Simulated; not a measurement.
# Eu2Ir2In8, a composed functional: a self-consistent calculation at fixed positions

Program: an electronic-structure code (development build), plane waves with its own PAW datasets. The cell is strained, with displaced atoms. It was generated, and needn't be a real material.

## Input

Lengths are in Å, energies in eV and positions fractional. Keys for the starting density, mixing and convergence are left out.

```yaml
crystal:
  lattice:
    - [4.641755, -0.018749, -0.012077]
    - [2.355932, -8.637563, 0.006468]
    - [0.019341, 0.010712, -7.42504]
  atoms:
    - { symbol: Eu, position: [0.381909, 0.216262, 0.747922] }
    - { symbol: Eu, position: [0.59547, 0.782291, 0.259802] }
    - { symbol: Ir, position: [0.650519, 0.578263, 0.761742] }
    - { symbol: Ir, position: [0.286642, 0.435453, 0.238971] }
    - { symbol: In, position: [0.165463, 0.631445, 0.915429] }
    - { symbol: In, position: [0.803469, 0.408619, 0.442682] }
    - { symbol: In, position: [0.824197, 0.374809, 0.059732] }
    - { symbol: In, position: [0.141709, 0.645638, 0.560926] }
    - { symbol: In, position: [0.575184, 0.864941, 0.789872] }
    - { symbol: In, position: [0.417781, 0.100058, 0.262072] }
    - { symbol: In, position: [0.997451, 0.974928, 0.036565] }
    - { symbol: In, position: [0.03562, 0.012218, 0.539361] }
kpoints:
  mp_grid: { grid: [4, 2, 3], shift: [0.0, 0.5, 0.5] }
magnetization:
  spin_polarized: false
scf:
  occupations: { method: cold, width: 0.2842 }
  lower_state_search: "off"
hamiltonian:
  pseudopotentials: { kind: paw }
  xc:
    exchange: { pbe: { weight: 1.0, kappa: 0.719, mu: 0.1577 } }
    correlation: pbe
basis:
  ecutwfc: 420
```

## Result

- Free energy: -85406.7353 eV per cell, -7117.2279 eV per atom (its zero depends on the PAW datasets)
- Energy extrapolated to zero smearing: -85406.3873 eV per cell
- Valence electrons: 172
- k-points at the start of the run: 12
- Spin: not polarised

Electrons near each atom are the smooth valence density's integral over a sphere (radii in Å: Eu 1.40, Ir 1.40, In 1.40). The spheres may overlap, only waves up to 11 Å⁻¹ are summed, and the values aren't ionic charges.

| Atom | Electrons |
|---|---|
| Eu 1 | 14.67 |
| Eu 2 | 14.75 |
| Ir 3 | 16.09 |
| Ir 4 | 15.83 |
| In 5 | 11.71 |
| In 6 | 11.52 |
| In 7 | 11.53 |
| In 8 | 11.57 |
| In 9 | 11.62 |
| In 10 | 11.53 |
| In 11 | 11.46 |
| In 12 | 11.43 |

Long-wave Fourier components of the smooth valence density, as its integral over the cell times exp(-iG·r), in electrons:

| h k l | d, Å | Re | Im |
|---|---|---|---|
| 0 1 0 | 8.628 | -14.8 | 7.50 |
| 0 0 1 | 7.425 | 2.32 | 1.74 |
| 0 1 -1 | 5.636 | 11.2 | 2.78 |
| 0 1 1 | 5.620 | -10.9 | 0.58 |
| 1 1 0 | 4.491 | -9.18 | -5.26 |
| 1 0 0 | 4.473 | -9.55 | -4.04 |
| 0 2 0 | 4.314 | 14.9 | -0.17 |
| 1 1 1 | 3.850 | 1.23 | 7.00 |
| 1 0 1 | 3.841 | -4.33 | 1.09 |
| 1 1 -1 | 3.836 | -0.31 | -0.76 |
| 1 0 -1 | 3.822 | 1.28 | 3.69 |
| 0 2 -1 | 3.735 | -26.6 | 15.2 |
| 0 2 1 | 3.725 | 24.8 | -0.08 |
| 0 0 2 | 3.712 | -23.1 | 0.02 |

This state isn't known to be the ground state.
